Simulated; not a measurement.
# Br6La2, PBE: a self-consistent calculation at fixed positions

Program: an electronic-structure code (development build), plane waves with its own PAW datasets. The cell matches entry 1540318 of the Crystallography Open Database, at 0.978 times its volume per atom.

## Input

Lengths are in Å, energies in eV and positions fractional. Keys for the starting density, mixing and convergence are left out.

```yaml
crystal:
  lattice:
    - [7.905991, 0.0, 0.0]
    - [-3.952995, 6.84679, 0.0]
    - [0.0, 0.0, 4.478586]
  atoms:
    - { symbol: Br, position: [0.38506, 0.29878, 0.25] }
    - { symbol: Br, position: [0.08628, 0.38506, 0.75] }
    - { symbol: Br, position: [0.70122, 0.08628, 0.25] }
    - { symbol: Br, position: [0.61494, 0.70122, 0.75] }
    - { symbol: Br, position: [0.91372, 0.61494, 0.25] }
    - { symbol: Br, position: [0.29878, 0.91372, 0.75] }
    - { symbol: La, position: [0.3333, 0.6667, 0.25] }
    - { symbol: La, position: [0.6666, 0.3333, 0.75] }
kpoints:
  mp_grid: { grid: [3, 3, 4], shift: [0.0, 0.0, 0.5] }
magnetization:
  spin_polarized: false
scf:
  occupations: { method: fermi_dirac }
  lower_state_search: "off"
hamiltonian:
  pseudopotentials: { kind: paw }
  xc: pbe
basis:
  ecutwfc: 420
```

## Result

- Free energy: -29215.3497 eV per cell, -3651.9187 eV per atom (its zero depends on the PAW datasets)
- Energy extrapolated to zero smearing: -29215.3497 eV per cell
- Valence electrons: 64
- k-points at the start of the run: 10
- Spin: not polarised

Electrons near each atom are the smooth valence density's integral over a sphere (radii in Å: Br 1.40, La 1.40). The spheres may overlap, only waves up to 11 Å⁻¹ are summed, and the values aren't ionic charges.

| Atom | Electrons |
|---|---|
| Br 1 | 6.13 |
| Br 2 | 6.13 |
| Br 3 | 6.13 |
| Br 4 | 6.13 |
| Br 5 | 6.13 |
| Br 6 | 6.13 |
| La 7 | 8.10 |
| La 8 | 8.10 |

Long-wave Fourier components of the smooth valence density, as its integral over the cell times exp(-iG·r), in electrons:

| h k l | d, Å | Re | Im |
|---|---|---|---|
| 0 1 0 | 6.847 | -10.9 | 0.00 |
| 1 0 0 | 6.847 | -10.9 | 0.00 |
| 1 -1 0 | 6.847 | -10.9 | 0.00 |
| 1 1 0 | 3.953 | 1.84 | 0.00 |
| 1 -2 0 | 3.953 | 1.84 | 0.00 |
| 2 -1 0 | 3.953 | 1.84 | 0.01 |
| 0 1 1 | 3.748 | 2.85 | 0.00 |
| 0 1 -1 | 3.748 | -2.85 | 0.00 |
| 1 0 1 | 3.748 | -2.85 | 0.00 |
| 1 0 -1 | 3.748 | 2.85 | 0.00 |
| 1 -1 1 | 3.748 | 2.85 | 0.00 |
| 1 -1 -1 | 3.748 | -2.85 | 0.00 |
| 0 2 0 | 3.423 | -6.28 | 0.00 |
| 2 0 0 | 3.423 | -6.27 | 0.00 |

This state isn't known to be the ground state.
